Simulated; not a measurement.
# AgLa, RPBE +U: a self-consistent calculation at fixed positions

Program: an electronic-structure code (development build), plane waves with its own PAW datasets. The cell matches entry 1509429 of the Crystallography Open Database, at 0.952 times its volume per atom.

## Input

Lengths are in Å, energies in eV and positions fractional. Keys for the starting density, mixing and convergence are left out.

```yaml
crystal:
  lattice:
    - [3.751937, 0.0, 0.0]
    - [0.0, 3.751937, 0.0]
    - [0.0, 0.0, 3.751937]
  atoms:
    - { symbol: Ag, position: [0.0, 0.0, 0.0] }
    - { symbol: La, position: [0.5, 0.5, 0.5] }
kpoints:
  mp_grid: { grid: [5, 5, 5], shift: [0.5, 0.5, 0.5] }
magnetization:
  spin_polarized: false
scf:
  occupations: { method: fermi_dirac, width: 0.0171 }
  lower_state_search: "off"
hamiltonian:
  pseudopotentials: { kind: paw }
  xc: rpbe
  hubbard:
    projectors: all-electron-ortho-atomic
    sites: [{ species: La, l: f, u_eff: 4.81 }]
basis:
  ecutwfc: 420
```

## Result

- Free energy: -13858.4840 eV per cell, -6929.2420 eV per atom (its zero depends on the PAW datasets)
- Energy extrapolated to zero smearing: -13858.4817 eV per cell
- Valence electrons: 30
- k-points at the start of the run: 10
- Spin: not polarised

Electrons near each atom are the smooth valence density's integral over a sphere (radii in Å: Ag 1.40, La 1.40). The spheres may overlap, only waves up to 11 Å⁻¹ are summed, and the values aren't ionic charges.

| Atom | Electrons |
|---|---|
| Ag 1 | 18.12 |
| La 2 | 8.20 |

Eigenvalues of the Hubbard occupation matrices (for one spin):

- La 2 4f: 0.00 0.00 0.00 0.01 0.01 0.01 0.01

Long-wave Fourier components of the smooth valence density, as its integral over the cell times exp(-iG·r), in electrons:

| h k l | d, Å | Re | Im |
|---|---|---|---|
| 0 0 1 | 3.752 | 9.06 | 0.00 |
| 0 1 0 | 3.752 | 9.06 | 0.00 |
| 1 0 0 | 3.752 | 9.06 | 0.00 |
| 0 1 1 | 2.653 | 14.5 | 0.00 |
| 0 1 -1 | 2.653 | 14.5 | 0.00 |
| 1 0 1 | 2.653 | 14.5 | 0.00 |
| 1 0 -1 | 2.653 | 14.5 | 0.00 |
| 1 1 0 | 2.653 | 14.5 | 0.00 |
| 1 -1 0 | 2.653 | 14.5 | 0.00 |
| 1 1 1 | 2.166 | 7.23 | 0.00 |
| 1 1 -1 | 2.166 | 7.23 | 0.00 |
| 1 -1 1 | 2.166 | 7.23 | 0.00 |
| 1 -1 -1 | 2.166 | 7.23 | 0.00 |
| 0 0 2 | 1.876 | 8.59 | 0.00 |

This state isn't known to be the ground state.
